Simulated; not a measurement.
# Ni2Ti2Sb2Pr3H6, PBE: a self-consistent calculation at fixed positions

Program: an electronic-structure code (development build), plane waves with its own PAW datasets. The cell is a stack of two films. It was generated, and needn't be a real material.

## Input

Lengths are in Å, energies in eV and positions fractional. Keys for the starting density, mixing and convergence are left out.

```yaml
crystal:
  lattice:
    - [3.776545, 0.0371, -0.024405]
    - [1.920402, 3.376676, -0.03198]
    - [-0.100481, -0.094023, 15.896934]
  atoms:
    - { symbol: Ni, position: [0.430797, 0.272628, 0.029025] }
    - { symbol: Ni, position: [0.750645, 0.624382, 0.257729] }
    - { symbol: Ti, position: [0.762727, 0.616308, 0.08543] }
    - { symbol: Ti, position: [0.087209, 0.954985, 0.311877] }
    - { symbol: Sb, position: [0.42489, 0.284119, 0.200469] }
    - { symbol: Sb, position: [0.758656, 0.622737, 0.425555] }
    - { symbol: Pr, position: [0.598129, 0.383564, 0.561777] }
    - { symbol: Pr, position: [0.926072, 0.730495, 0.731711] }
    - { symbol: Pr, position: [0.267635, 0.057445, 0.904123] }
    - { symbol: H, position: [0.933327, 0.723147, 0.602323] }
    - { symbol: H, position: [0.256602, 0.065958, 0.77592] }
    - { symbol: H, position: [0.589776, 0.387744, 0.946798] }
    - { symbol: H, position: [0.255267, 0.066144, 0.519411] }
    - { symbol: H, position: [0.591676, 0.384229, 0.688565] }
    - { symbol: H, position: [0.933557, 0.720816, 0.861363] }
kpoints:
  mp_grid: { grid: [6, 5, 2], shift: [0.0, 0.5, 0.0] }
magnetization:
  spin_polarized: false
scf:
  occupations: { method: fermi_dirac }
  lower_state_search: "off"
hamiltonian:
  pseudopotentials: { kind: paw }
  xc: pbe
basis:
  ecutwfc: 420
```

## Result

- Free energy: -50548.4170 eV per cell, -3369.8945 eV per atom (its zero depends on the PAW datasets)
- Energy extrapolated to zero smearing: -50547.8275 eV per cell
- Valence electrons: 135
- k-points at the start of the run: 32
- Spin: not polarised

Electrons near each atom are the smooth valence density's integral over a sphere (radii in Å: Ni 1.38, Ti 1.40, Sb 1.40, Pr 1.40, H 0.66). The spheres may overlap, only waves up to 11 Å⁻¹ are summed, and the values aren't ionic charges.

| Atom | Electrons |
|---|---|
| Ni 1 | 18.28 |
| Ni 2 | 18.57 |
| Ti 3 | 11.02 |
| Ti 4 | 11.19 |
| Sb 5 | 13.61 |
| Sb 6 | 13.41 |
| Pr 7 | 10.69 |
| Pr 8 | 10.55 |
| Pr 9 | 10.66 |
| H 10 | 0.72 |
| H 11 | 0.72 |
| H 12 | 0.71 |
| H 13 | 0.66 |
| H 14 | 0.73 |
| H 15 | 0.72 |

Long-wave Fourier components of the smooth valence density, as its integral over the cell times exp(-iG·r), in electrons:

| h k l | d, Å | Re | Im |
|---|---|---|---|
| 0 0 1 | 15.895 | 10.6 | -30.4 |
| 0 0 2 | 7.948 | -5.31 | -3.28 |
| 0 0 3 | 5.298 | 9.93 | 7.13 |
| 0 0 4 | 3.974 | 23.4 | -7.89 |
| 0 1 0 | 3.357 | -19.0 | 0.39 |
| 1 1 0 | 3.319 | -22.0 | -0.74 |
| 0 1 -1 | 3.293 | 1.84 | -30.4 |
| 0 1 1 | 3.277 | 7.53 | -6.06 |
| 1 0 0 | 3.264 | -13.6 | 17.1 |
| 1 1 -1 | 3.260 | -3.87 | 3.90 |
| 1 1 1 | 3.238 | -21.5 | 22.7 |
| 1 0 -1 | 3.201 | -27.1 | -22.8 |
| 1 0 1 | 3.194 | -1.80 | -9.11 |
| 0 0 5 | 3.179 | -0.36 | -20.1 |

This state isn't known to be the ground state.
